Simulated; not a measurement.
# I7LiLa2Eu2, r2SCAN: a self-consistent calculation at fixed positions

Program: an electronic-structure code (development build), plane waves with its own PAW datasets. The cell is a crystal's, with a point defect. It was generated, and needn't be a real material.

## Input

Lengths are in Å, energies in eV and positions fractional. Keys for the starting density, mixing and convergence are left out.

```yaml
crystal:
  lattice:
    - [-1.570943, 0.000249, 7.987948]
    - [6.927298, -0.022625, -0.019642]
    - [2.655548, 7.038444, 3.979912]
  atoms:
    - { symbol: I, position: [0.236178, 0.47101, 0.913841] }
    - { symbol: I, position: [0.88312, 0.112553, 0.890688] }
    - { symbol: I, position: [0.761404, 0.506182, 0.111412] }
    - { symbol: Li, position: [0.111075, 0.86369, 0.139162] }
    - { symbol: I, position: [0.783179, 0.701782, 0.651827] }
    - { symbol: I, position: [0.528628, 0.12499, 0.679622] }
    - { symbol: I, position: [0.202714, 0.28613, 0.354341] }
    - { symbol: I, position: [0.447758, 0.865438, 0.339689] }
    - { symbol: La, position: [0.494399, 0.748849, 0.997092] }
    - { symbol: La, position: [0.476574, 0.254967, 0.997244] }
    - { symbol: Eu, position: [0.131043, 0.887907, 0.698201] }
    - { symbol: Eu, position: [0.839136, 0.120562, 0.295154] }
kpoints:
  mp_grid: { grid: [3, 3, 3], shift: [0.0, 0.5, 0.5] }
magnetization:
  spin_polarized: false
scf:
  occupations: { method: fermi_dirac, width: 0.0109 }
  lower_state_search: standard
hamiltonian:
  pseudopotentials: { kind: paw }
  xc: r2scan
basis:
  ecutwfc: 500
```

## Result

- Free energy: -82989.7954 eV per cell, -6915.8163 eV per atom (its zero depends on the PAW datasets)
- Energy extrapolated to zero smearing: -82989.7854 eV per cell
- Valence electrons: 178
- k-points at the start of the run: 14
- Spin: not polarised

Electrons near each atom are the smooth valence density's integral over a sphere (radii in Å: I 1.40, Li 1.40, La 1.40, Eu 1.40). The spheres may overlap, only waves up to 11 Å⁻¹ are summed, and the values aren't ionic charges.

| Atom | Electrons |
|---|---|
| I 1 | 15.29 |
| I 2 | 15.22 |
| I 3 | 15.24 |
| Li 4 | 2.53 |
| I 5 | 15.23 |
| I 6 | 15.25 |
| I 7 | 15.24 |
| I 8 | 15.23 |
| La 9 | 8.39 |
| La 10 | 8.42 |
| Eu 11 | 14.82 |
| Eu 12 | 14.83 |

Long-wave Fourier components of the smooth valence density, as its integral over the cell times exp(-iG·r), in electrons:

| h k l | d, Å | Re | Im |
|---|---|---|---|
| 0 0 1 | 7.050 | 14.4 | 7.05 |
| 1 0 0 | 6.951 | -5.68 | 6.67 |
| 1 0 1 | 6.943 | 0.48 | 10.4 |
| 0 1 0 | 6.136 | 17.2 | -10.1 |
| 0 1 1 | 6.104 | -38.8 | -0.68 |
| 1 -1 0 | 5.760 | 2.60 | 10.8 |
| 1 1 1 | 4.736 | -9.50 | 7.26 |
| 1 -1 1 | 4.471 | 22.1 | 15.0 |
| 1 -1 -1 | 4.450 | -20.5 | 4.76 |
| 1 0 -1 | 4.052 | -0.02 | 0.46 |
| 1 0 2 | 4.048 | 20.7 | 0.21 |
| 2 0 1 | 3.992 | 12.2 | 17.6 |
| 1 1 0 | 3.941 | -3.71 | -1.68 |
| 1 1 2 | 3.922 | -12.7 | 9.45 |

This state isn't known to be the ground state.
